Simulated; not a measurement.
# HgAs2Na4, PBE: a self-consistent calculation at fixed positions

Program: an electronic-structure code (development build), plane waves with its own PAW datasets. The cell is a known structure type with other elements put in, then strained and with its atoms displaced. It was generated, and needn't be a real material.

## Input

Lengths are in Å, energies in eV and positions fractional. Keys for the starting density, mixing and convergence are left out.

```yaml
crystal:
  lattice:
    - [2.697284, 4.515474, 0.032898]
    - [-2.512679, 4.408892, 0.110972]
    - [-2.699285, 1.567163, 8.081689]
  atoms:
    - { symbol: Hg, position: [0.002921, 0.993926, 0.001469] }
    - { symbol: As, position: [0.099838, 0.821369, 0.274035] }
    - { symbol: As, position: [0.91688, 0.175934, 0.737357] }
    - { symbol: Na, position: [0.385174, 0.22709, 0.165745] }
    - { symbol: Na, position: [0.618771, 0.774211, 0.837845] }
    - { symbol: Na, position: [0.210324, 0.589698, 0.618629] }
    - { symbol: Na, position: [0.78931, 0.427592, 0.371608] }
kpoints:
  mp_grid: { grid: [4, 5, 3], shift: [0.5, 0.0, 0.5] }
magnetization:
  spin_polarized: false
scf:
  occupations: { method: fermi_dirac }
  lower_state_search: "off"
hamiltonian:
  pseudopotentials: { kind: paw }
  xc: pbe
basis:
  ecutwfc: 420
```

## Result

- Free energy: -29472.1583 eV per cell, -4210.3083 eV per atom (its zero depends on the PAW datasets)
- Energy extrapolated to zero smearing: -29472.1575 eV per cell
- Valence electrons: 86
- k-points at the start of the run: 30
- Spin: not polarised

Electrons near each atom are the smooth valence density's integral over a sphere (radii in Å: Hg 1.40, As 1.40, Na 1.40). The spheres may overlap, only waves up to 11 Å⁻¹ are summed, and the values aren't ionic charges.

| Atom | Electrons |
|---|---|
| Hg 1 | 19.23 |
| As 2 | 14.41 |
| As 3 | 14.54 |
| Na 4 | 8.25 |
| Na 5 | 8.26 |
| Na 6 | 8.28 |
| Na 7 | 8.26 |

Long-wave Fourier components of the smooth valence density, as its integral over the cell times exp(-iG·r), in electrons:

| h k l | d, Å | Re | Im |
|---|---|---|---|
| 0 0 1 | 8.012 | 11.9 | -0.53 |
| 1 0 0 | 4.489 | 29.4 | -1.26 |
| 0 1 1 | 4.376 | 29.2 | -0.03 |
| 1 1 0 | 4.356 | 29.2 | -0.63 |
| 1 0 -1 | 4.294 | 16.6 | 0.05 |
| 1 1 1 | 4.226 | 14.9 | -0.42 |
| 0 1 0 | 4.087 | 15.1 | 1.36 |
| 0 0 2 | 4.006 | -14.9 | 1.58 |
| 0 1 2 | 3.634 | -6.81 | 1.59 |
| 1 0 1 | 3.624 | -6.57 | 1.43 |
| 1 1 -1 | 3.524 | -5.93 | 0.01 |
| 1 0 -2 | 3.333 | 19.6 | -1.06 |
| 1 1 2 | 3.325 | 19.2 | 2.01 |
| 0 1 -1 | 3.184 | 19.0 | -1.28 |

This state isn't known to be the ground state.
